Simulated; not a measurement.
# H4Ti2Fe2, revPBE: a self-consistent calculation at fixed positions

Program: an electronic-structure code (development build), plane waves with its own PAW datasets. The cell is strained, with displaced atoms. It was generated, and needn't be a real material.

## Input

Lengths are in Å, energies in eV and positions fractional. Keys for the starting density, mixing and convergence are left out.

```yaml
crystal:
  lattice:
    - [4.667152, -0.009619, 0.027397]
    - [-0.581012, 4.562926, -0.037654]
    - [0.016497, -0.02086, 2.762983]
  atoms:
    - { symbol: H, position: [0.010711, 0.96095, 0.024509] }
    - { symbol: Ti, position: [0.299752, 0.252203, 0.500885] }
    - { symbol: Ti, position: [0.692023, 0.758602, 0.542175] }
    - { symbol: H, position: [0.562476, 0.000615, 0.054974] }
    - { symbol: H, position: [0.026193, 0.499557, 0.469577] }
    - { symbol: H, position: [0.516378, 0.561306, 0.005604] }
    - { symbol: Fe, position: [0.212732, 0.732712, 0.055341] }
    - { symbol: Fe, position: [0.787557, 0.249133, 0.93407] }
kpoints:
  mp_grid: { grid: [4, 4, 6], shift: [0.0, 0.0, 0.0] }
magnetization:
  spin_polarized: false
scf:
  occupations: { method: fermi_dirac, width: 0.0879 }
  lower_state_search: "off"
hamiltonian:
  pseudopotentials: { kind: paw }
  xc: revpbe
basis:
  ecutwfc: 420
```

## Result

- Free energy: -14037.6860 eV per cell, -1754.7108 eV per atom (its zero depends on the PAW datasets)
- Energy extrapolated to zero smearing: -14037.6215 eV per cell
- Valence electrons: 60
- k-points at the start of the run: 52
- Spin: not polarised

Electrons near each atom are the smooth valence density's integral over a sphere (radii in Å: H 0.66, Ti 1.40, Fe 1.40). The spheres may overlap, only waves up to 11 Å⁻¹ are summed, and the values aren't ionic charges.

| Atom | Electrons |
|---|---|
| H 1 | 0.78 |
| Ti 2 | 11.24 |
| Ti 3 | 11.49 |
| H 4 | 0.81 |
| H 5 | 0.71 |
| H 6 | 0.79 |
| Fe 7 | 16.43 |
| Fe 8 | 16.29 |

Long-wave Fourier components of the smooth valence density, as its integral over the cell times exp(-iG·r), in electrons:

| h k l | d, Å | Re | Im |
|---|---|---|---|
| 1 0 0 | 4.628 | 0.12 | 0.06 |
| 0 1 0 | 4.561 | -0.98 | 0.43 |
| 1 -1 0 | 3.479 | -9.14 | 2.74 |
| 1 1 0 | 3.059 | 8.15 | 1.57 |
| 0 0 1 | 2.763 | 8.05 | 2.07 |
| 1 0 1 | 2.382 | -1.41 | -0.08 |
| 0 1 -1 | 2.379 | -5.96 | 0.41 |
| 1 0 -1 | 2.362 | 15.5 | 0.79 |
| 0 1 1 | 2.347 | 5.60 | 1.07 |
| 2 0 0 | 2.314 | -24.2 | -1.25 |
| 0 2 0 | 2.281 | -28.1 | -1.52 |
| 1 -1 1 | 2.184 | -27.2 | 1.47 |
| 2 -1 0 | 2.180 | -14.3 | -0.63 |
| 1 -2 0 | 2.159 | 1.58 | 0.12 |

This state isn't known to be the ground state.
